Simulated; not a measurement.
# Sr4Cu6S4O4, PBE: a self-consistent calculation at fixed positions

Program: an electronic-structure code (development build), plane waves with its own PAW datasets. The cell is a slab in vacuum. It was generated, and needn't be a real material.

## Input

Lengths are in Å, energies in eV and positions fractional. Keys for the starting density, mixing and convergence are left out.

```yaml
crystal:
  lattice:
    - [9.582402, 0.0, 0.0]
    - [0.897545, -3.872994, 0.0]
    - [0.0, 0.0, 25.07525488]
  atoms:
    - { symbol: Sr, position: [0.815234, 0.589728, 0.35150095] }
    - { symbol: Sr, position: [0.901409, 0.556287, 0.50699949] }
    - { symbol: Sr, position: [0.26248, 0.41328, 0.47858037] }
    - { symbol: Sr, position: [0.359336, 0.315413, 0.63524335] }
    - { symbol: Cu, position: [0.041689, 0.97865, 0.40973189] }
    - { symbol: Cu, position: [0.133606, 0.942418, 0.57199781] }
    - { symbol: S, position: [0.713628, 0.145844, 0.4409139] }
    - { symbol: S, position: [0.802086, 0.124529, 0.59988004] }
    - { symbol: S, position: [0.361559, 0.809337, 0.38721598] }
    - { symbol: S, position: [0.467034, 0.780423, 0.54411686] }
    - { symbol: Cu, position: [0.572078, 0.711305, 0.4547785] }
    - { symbol: Cu, position: [0.662192, 0.687422, 0.61210632] }
    - { symbol: Cu, position: [0.515002, 0.240354, 0.37625765] }
    - { symbol: Cu, position: [0.618487, 0.186402, 0.53165396] }
    - { symbol: O, position: [0.040552, 0.484834, 0.41535412] }
    - { symbol: O, position: [0.141268, 0.455819, 0.57452151] }
    - { symbol: O, position: [0.092504, 0.961509, 0.49353225] }
    - { symbol: O, position: [0.173206, 0.923102, 0.64849905] }
kpoints:
  mp_grid: { grid: [2, 5, 1], shift: [0.0, 0.0, 0.0] }
magnetization:
  spin_polarized: false
scf:
  occupations: { method: fermi_dirac }
hamiltonian:
  pseudopotentials: { kind: paw }
  xc: pbe
basis:
  ecutwfc: 420
```

## Result

- Free energy: -59812.4840 eV per cell, -3322.9158 eV per atom (its zero depends on the PAW datasets)
- Energy extrapolated to zero smearing: -59812.3648 eV per cell
- Valence electrons: 202
- k-points at the start of the run: 6
- Spin: not polarised

Electrons near each atom are the smooth valence density's integral over a sphere (radii in Å: Sr 1.40, Cu 1.40, S 1.32, O 0.95). The spheres may overlap, only waves up to 11 Å⁻¹ are summed, and the values aren't ionic charges.

| Atom | Electrons |
|---|---|
| Sr 1 | 7.99 |
| Sr 2 | 8.02 |
| Sr 3 | 8.09 |
| Sr 4 | 8.02 |
| Cu 5 | 18.54 |
| Cu 6 | 18.85 |
| S 7 | 5.41 |
| S 8 | 5.25 |
| S 9 | 5.23 |
| S 10 | 5.38 |
| Cu 11 | 18.49 |
| Cu 12 | 18.35 |
| Cu 13 | 18.30 |
| Cu 14 | 18.53 |
| O 15 | 5.59 |
| O 16 | 5.57 |
| O 17 | 5.62 |
| O 18 | 5.45 |

Long-wave Fourier components of the smooth valence density, as its integral over the cell times exp(-iG·r), in electrons:

| h k l | d, Å | Re | Im |
|---|---|---|---|
| 0 0 1 | 25.075 | -170 | -2.48 |
| 0 0 2 | 12.538 | 92.6 | 2.93 |
| 1 0 0 | 9.335 | -14.7 | 7.50 |
| 1 0 1 | 8.748 | 17.3 | -5.31 |
| 1 0 -1 | 8.748 | 5.15 | -7.81 |
| 0 0 3 | 8.358 | -10.4 | -0.96 |
| 1 0 2 | 7.487 | -9.17 | 2.75 |
| 1 0 -2 | 7.487 | 2.32 | 6.08 |
| 0 0 4 | 6.269 | -40.1 | -2.27 |
| 1 0 3 | 6.227 | -3.36 | -1.55 |
| 1 0 -3 | 6.227 | -2.56 | -3.61 |
| 1 0 4 | 5.204 | 7.67 | 2.23 |
| 1 0 -4 | 5.204 | -2.77 | 2.52 |
| 0 0 5 | 5.015 | 47.5 | 5.17 |

This state isn't known to be the ground state.
